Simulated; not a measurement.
# Si2LiH, Hartree-Fock: a self-consistent calculation at fixed positions

Program: an electronic-structure code (development build), plane waves with its own PAW datasets. The cell is a known structure type with other elements put in, then strained and with its atoms displaced. It was generated, and needn't be a real material.

## Input

Lengths are in Å, energies in eV and positions fractional. Keys for the starting density, mixing and convergence are left out.

```yaml
crystal:
  lattice:
    - [0.016355, 2.795529, 2.937766]
    - [2.825433, 0.092225, 2.861896]
    - [2.974822, 2.869049, -0.057164]
  atoms:
    - { symbol: Si, position: [0.257918, 0.23752, 0.203946] }
    - { symbol: Si, position: [0.775421, 0.734722, 0.700211] }
    - { symbol: Li, position: [0.474169, 0.502703, 0.508965] }
    - { symbol: H, position: [0.030357, 0.002886, 0.011442] }
kpoints:
  mp_grid: { grid: [4, 4, 3], shift: [0, 0, 0] }
magnetization:
  spin_polarized: false
scf:
  occupations: { method: cold, width: 0.0203 }
hamiltonian:
  pseudopotentials: { kind: paw }
  xc: hf
basis:
  ecutwfc: 420
```

## Result

The hybrid ran on the mesh above. Its free energy and density were then corrected to a 6×6×5 mesh, by adding the change that a PBE run showed between the two meshes.

- Free energy: -1460.2032 eV per cell, -365.0508 eV per atom (its zero depends on the PAW datasets)
- Valence electrons: 12
- k-points at the start of the run: 26
- Spin: not polarised

Electrons near each atom are the smooth valence density's integral over a sphere (radii in Å: Si 1.40, Li 1.40, H 0.66). The spheres may overlap, only waves up to 11 Å⁻¹ are summed, and the values aren't ionic charges.

| Atom | Electrons |
|---|---|
| Si 1 | 3.10 |
| Si 2 | 3.08 |
| Li 3 | 3.53 |
| H 4 | 0.53 |

Long-wave Fourier components of the smooth valence density, as its integral over the cell times exp(-iG·r), in electrons:

| h k l | d, Å | Re | Im |
|---|---|---|---|
| 0 0 1 | 3.417 | -1.36 | 0.13 |
| 1 1 1 | 3.332 | -1.42 | -0.31 |
| 1 0 0 | 3.299 | -1.11 | -0.50 |
| 0 1 0 | 3.188 | -1.27 | 0.03 |
| 1 1 0 | 2.926 | 0.62 | 0.18 |
| 0 1 1 | 2.886 | 0.88 | -0.93 |
| 1 0 1 | 2.783 | 0.92 | -0.31 |
| 1 0 -1 | 2.104 | 2.02 | 0.23 |
| 1 1 2 | 2.064 | 1.89 | -0.11 |
| 2 1 1 | 2.025 | 1.76 | 0.14 |
| 1 2 1 | 2.009 | 1.83 | -0.06 |
| 0 1 -1 | 2.008 | 1.81 | 0.10 |
| 1 -1 0 | 1.947 | 1.65 | 0.23 |
| 0 1 2 | 1.787 | -1.06 | 0.07 |

This state isn't known to be the ground state.
